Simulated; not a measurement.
# Pt3ZnHf2, r2SCAN: a self-consistent calculation at fixed positions

Program: an electronic-structure code (development build), plane waves with its own PAW datasets. The cell is a known structure type with other elements put in, at an estimated volume, with no exact symmetry. It was generated, and needn't be a real material.

## Input

Lengths are in Å, energies in eV and positions fractional. Keys for the starting density, mixing and convergence are left out.

```yaml
crystal:
  lattice:
    - [3.59323518, 0.02231981, -0.00869806]
    - [0.02231981, 3.60487087, -0.03069435]
    - [-0.01906365, -0.06726996, 7.99512773]
  atoms:
    - { symbol: Pt, position: [0.448016, 0.505782, 0.009489] }
    - { symbol: Zn, position: [0.983973, 0.946184, 0.98514] }
    - { symbol: Hf, position: [0.002599, 0.45362, 0.734161] }
    - { symbol: Hf, position: [0.557713, 0.00545, 0.267475] }
    - { symbol: Pt, position: [0.033675, 0.479779, 0.394261] }
    - { symbol: Pt, position: [0.499933, 0.027787, 0.61958] }
kpoints:
  mp_grid: { grid: [5, 5, 3], shift: [0.5, 0.5, 0.5] }
magnetization:
  spin_polarized: false
scf:
  occupations: { method: fermi_dirac }
  lower_state_search: "off"
hamiltonian:
  pseudopotentials: { kind: paw }
  xc: r2scan
basis:
  ecutwfc: 500
```

## Result

- Free energy: -72405.8789 eV per cell, -12067.6465 eV per atom (its zero depends on the PAW datasets)
- Energy extrapolated to zero smearing: -72405.8444 eV per cell
- Valence electrons: 118
- k-points at the start of the run: 38
- Spin: not polarised

Electrons near each atom are the smooth valence density's integral over a sphere (radii in Å: Pt 1.40, Zn 1.40, Hf 1.40). The spheres may overlap, only waves up to 11 Å⁻¹ are summed, and the values aren't ionic charges.

| Atom | Electrons |
|---|---|
| Pt 1 | 17.29 |
| Zn 2 | 11.84 |
| Hf 3 | 24.22 |
| Hf 4 | 24.06 |
| Pt 5 | 17.18 |
| Pt 6 | 17.23 |

Long-wave Fourier components of the smooth valence density, as its integral over the cell times exp(-iG·r), in electrons:

| h k l | d, Å | Re | Im |
|---|---|---|---|
| 0 0 1 | 7.994 | -2.52 | 1.20 |
| 0 0 2 | 3.997 | -12.8 | 0.27 |
| 0 1 0 | 3.604 | -3.22 | -6.52 |
| 1 0 0 | 3.593 | -1.76 | 0.78 |
| 0 1 -1 | 3.307 | -7.92 | 25.8 |
| 1 0 -1 | 3.283 | -7.73 | -23.3 |
| 1 0 1 | 3.272 | 2.14 | 19.9 |
| 0 1 1 | 3.265 | 1.90 | -12.3 |
| 0 1 -2 | 2.700 | -2.82 | 17.5 |
| 1 0 -2 | 2.678 | -1.00 | -23.1 |
| 1 0 2 | 2.666 | -0.73 | 6.88 |
| 0 0 3 | 2.665 | 37.1 | -1.06 |
| 0 1 2 | 2.655 | -6.21 | -2.10 |
| 1 1 0 | 2.561 | -31.6 | 10.0 |

This state isn't known to be the ground state.
